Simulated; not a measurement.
# LiF, HSE06: a self-consistent calculation at fixed positions

Program: an electronic-structure code (development build), plane waves with its own PAW datasets. The cell is strained, with displaced atoms. It was generated, and needn't be a real material.

## Input

Lengths are in Å, energies in eV and positions fractional. Keys for the starting density, mixing and convergence are left out.

```yaml
crystal:
  lattice:
    - [-0.001798, 1.972512, 1.970669]
    - [1.971335, -0.002517, 1.971388]
    - [1.973927, 1.975823, -0.005109]
  atoms:
    - { symbol: Li, position: [0.982571, 0.043894, 0.980015] }
    - { symbol: F, position: [0.483684, 0.515169, 0.495077] }
kpoints:
  mp_grid: { grid: [5, 5, 5], shift: [0, 0, 0] }
magnetization:
  spin_polarized: false
scf:
  occupations: { method: fermi_dirac, width: 0.028 }
hamiltonian:
  pseudopotentials: { kind: paw }
  xc: hse06
basis:
  ecutwfc: 420
```

## Result

The hybrid ran on the mesh above. Its free energy and density were then corrected to a 8×8×8 mesh, by adding the change that a PBE run showed between the two meshes.

- Free energy: -1016.1054 eV per cell, -508.0527 eV per atom (its zero depends on the PAW datasets)
- Valence electrons: 10
- k-points at the start of the run: 63
- Spin: not polarised

Electrons near each atom are the smooth valence density's integral over a sphere (radii in Å: Li 1.40, F 0.96). The spheres may overlap, only waves up to 11 Å⁻¹ are summed, and the values aren't ionic charges.

| Atom | Electrons |
|---|---|
| Li 1 | 3.93 |
| F 2 | 6.81 |

Long-wave Fourier components of the smooth valence density, as its integral over the cell times exp(-iG·r), in electrons:

| h k l | d, Å | Re | Im |
|---|---|---|---|
| 0 0 1 | 2.284 | -2.99 | 0.06 |
| 0 1 0 | 2.280 | -3.02 | -0.01 |
| 1 0 0 | 2.279 | -2.96 | -0.29 |
| 1 1 1 | 2.276 | -2.97 | -0.24 |
| 1 0 1 | 1.975 | 5.40 | 0.88 |
| 1 1 0 | 1.974 | 5.45 | -0.22 |
| 0 1 1 | 1.974 | 5.44 | -0.48 |
| 0 1 -1 | 1.398 | 3.36 | -0.74 |
| 1 0 -1 | 1.397 | 3.46 | 0.15 |
| 1 1 2 | 1.396 | 3.45 | 0.26 |
| 1 -1 0 | 1.396 | 3.33 | 0.89 |
| 2 1 1 | 1.394 | 3.43 | 0.40 |
| 1 2 1 | 1.394 | 3.39 | -0.49 |
| 1 0 2 | 1.192 | -0.71 | 0.07 |

This state isn't known to be the ground state.
